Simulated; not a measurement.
# HoF6Rb2K, PBE +U: a self-consistent calculation at fixed positions

Program: an electronic-structure code (development build), plane waves with its own PAW datasets. The cell is a known structure type with other elements put in, at an estimated volume. It was generated, and needn't be a real material.

## Input

Lengths are in Å, energies in eV and positions fractional. Keys for the starting density, mixing and convergence are left out.

```yaml
crystal:
  lattice:
    - [0.0, 6.41052644, 0.0]
    - [6.41052644, 0.0, 0.0]
    - [3.20526322, 3.20526322, -4.53953036]
  atoms:
    - { symbol: Ho, position: [0.0, 0.0, 0.0] }
    - { symbol: F, position: [0.221, 0.221, 0.558] }
    - { symbol: F, position: [0.779, 0.779, 0.442] }
    - { symbol: F, position: [0.243, 0.196, 0.0] }
    - { symbol: F, position: [0.196, 0.757, 0.0] }
    - { symbol: F, position: [0.757, 0.804, 0.0] }
    - { symbol: F, position: [0.804, 0.243, 0.0] }
    - { symbol: Rb, position: [0.25, 0.75, 0.5] }
    - { symbol: Rb, position: [0.75, 0.25, 0.5] }
    - { symbol: K, position: [0.5, 0.5, 0.0] }
kpoints:
  mp_grid: { grid: [4, 4, 4], shift: [0.0, 0.0, 0.5] }
magnetization:
  spin_polarized: true
scf:
  occupations: { method: gaussian, width: 0.0574 }
hamiltonian:
  pseudopotentials: { kind: paw }
  xc: pbe
  hubbard:
    projectors: all-electron-ortho-atomic
    sites: [{ species: Ho, l: f, u_eff: 3.85 }]
basis:
  ecutwfc: 420
```

## Result

- Free energy: -24255.7938 eV per cell, -2425.5794 eV per atom (its zero depends on the PAW datasets)
- Energy extrapolated to zero smearing: -24255.7938 eV per cell
- Valence electrons: 90
- k-points at the start of the run: 12
- Spin: collinear
- Total spin moment of the cell: about 4.0 μB

Electrons near each atom are the smooth valence density's integral over a sphere (radii in Å: Ho 1.40, F 0.96, Rb 1.40, K 1.40). The spheres may overlap, only waves up to 11 Å⁻¹ are summed, and the values aren't ionic charges. The spin moments are the program's own, from other spheres that don't overlap.

| Atom | Electrons | Spin moment, μB |
|---|---|---|
| Ho 1 | 19.89 | 3.85 |
| F 2 | 6.77 | 0.01 |
| F 3 | 6.77 | 0.01 |
| F 4 | 6.77 | 0.01 |
| F 5 | 6.77 | 0.01 |
| F 6 | 6.77 | 0.01 |
| F 7 | 6.77 | 0.01 |
| Rb 8 | 7.44 | 0.00 |
| Rb 9 | 7.44 | 0.00 |
| K 10 | 7.91 | 0.00 |

Eigenvalues of the Hubbard occupation matrices (spin up; spin down):

- Ho 1 4f: 1.00 1.00 1.00 1.00 1.00 1.00 1.00; 0.00 0.03 0.03 0.03 1.00 1.00 1.00

Long-wave Fourier components of the smooth valence density, as the integral over the cell of the density times exp(-iG·r), in electrons:

| h k l | d, Å | Re | Im |
|---|---|---|---|
| 0 1 0 | 5.237 | 17.7 | 0.00 |
| 0 1 1 | 5.237 | 17.7 | 0.00 |
| 1 0 0 | 5.237 | 17.7 | 0.00 |
| 1 0 1 | 5.237 | 17.7 | 0.00 |
| 0 0 1 | 4.540 | 25.0 | 0.00 |
| 1 1 1 | 4.533 | 24.5 | 0.00 |
| 1 -1 0 | 4.533 | 24.5 | 0.00 |
| 1 1 0 | 3.208 | 18.1 | 0.00 |
| 1 1 2 | 3.208 | 18.1 | 0.00 |
| 1 -1 1 | 3.208 | 18.1 | 0.00 |
| 1 -1 -1 | 3.208 | 18.1 | 0.00 |
| 0 2 1 | 3.205 | 19.6 | 0.00 |
| 2 0 1 | 3.205 | 19.6 | 0.00 |
| 0 1 2 | 2.737 | 6.51 | 0.00 |

This state isn't known to be the ground state. An open f shell has many self-consistent states, and a run often ends in a higher one.
